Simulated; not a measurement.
# Sm2Cl6, PBE +U: a self-consistent calculation at fixed positions

Program: an electronic-structure code (development build), plane waves with its own PAW datasets. The cell is a known structure type with other elements put in, at an estimated volume. It was generated, and needn't be a real material.

## Input

Lengths are in Å, energies in eV and positions fractional. Keys for the starting density, mixing and convergence are left out.

```yaml
crystal:
  lattice:
    - [3.733841, 6.467201, 0.0]
    - [-3.733841, 6.467201, 0.0]
    - [0.0, 0.0, 4.237995]
  atoms:
    - { symbol: Sm, position: [0.3333, 0.3334, 0.25], spin: 5.0 }
    - { symbol: Sm, position: [0.6666, 0.6667, 0.75], spin: 5.0 }
    - { symbol: Cl, position: [0.3882, 0.9136, 0.25] }
    - { symbol: Cl, position: [0.0864, 0.3018, 0.75] }
    - { symbol: Cl, position: [0.6982, 0.3882, 0.25] }
    - { symbol: Cl, position: [0.6118, 0.0864, 0.75] }
    - { symbol: Cl, position: [0.9136, 0.6982, 0.25] }
    - { symbol: Cl, position: [0.3018, 0.6118, 0.75] }
kpoints:
  mp_grid: { grid: [3, 3, 4], shift: [0.0, 0.0, 0.5] }
magnetization:
  spin_polarized: true
scf:
  occupations: { method: fermi_dirac }
hamiltonian:
  pseudopotentials: { kind: paw }
  xc: pbe
  hubbard:
    projectors: all-electron-ortho-atomic
    sites: [{ species: Sm, l: f, u_eff: 7.02 }]
    double_counting: amf
basis:
  ecutwfc: 420
```

## Result

- Free energy: -22998.2039 eV per cell, -2874.7755 eV per atom (its zero depends on the PAW datasets)
- Energy extrapolated to zero smearing: -22998.2035 eV per cell
- Valence electrons: 74
- k-points at the start of the run: 18 (the crystal's symmetry wasn't imposed)
- Spin: collinear
- Total spin moment of the cell: about 2.0 μB

Electrons near each atom are the smooth valence density's integral over a sphere (radii in Å: Sm 1.40, Cl 1.28). The spheres may overlap, only waves up to 11 Å⁻¹ are summed, and the values aren't ionic charges. The spin moments are the program's own, from other spheres that don't overlap.

| Atom | Electrons | Spin moment, μB |
|---|---|---|
| Sm 1 | 13.38 | 0.98 |
| Sm 2 | 13.38 | 0.98 |
| Cl 3 | 6.24 | 0.00 |
| Cl 4 | 6.24 | 0.00 |
| Cl 5 | 6.24 | 0.01 |
| Cl 6 | 6.24 | 0.00 |
| Cl 7 | 6.24 | 0.00 |
| Cl 8 | 6.24 | 0.01 |

Long-wave Fourier components of the smooth valence density, as its integral over the cell times exp(-iG·r), in electrons:

| h k l | d, Å | Re | Im |
|---|---|---|---|
| 0 1 0 | 6.467 | -16.1 | 0.00 |
| 1 0 0 | 6.467 | -16.0 | 0.00 |
| 1 1 0 | 6.467 | -16.0 | 0.00 |
| 1 -1 0 | 3.734 | 10.2 | 0.01 |
| 1 2 0 | 3.734 | 10.2 | -0.01 |
| 2 1 0 | 3.734 | 10.2 | 0.01 |
| 0 1 1 | 3.545 | -9.85 | 0.01 |
| 0 1 -1 | 3.545 | 9.84 | -0.01 |
| 1 0 1 | 3.545 | -9.85 | -0.01 |
| 1 0 -1 | 3.545 | 9.85 | 0.01 |
| 1 1 1 | 3.545 | 9.87 | 0.00 |
| 1 1 -1 | 3.545 | -9.86 | 0.00 |
| 0 2 0 | 3.234 | -10.2 | 0.01 |
| 2 0 0 | 3.234 | -10.2 | -0.01 |

This state isn't known to be the ground state. An open f shell has many self-consistent states, and a run often ends in a higher one.
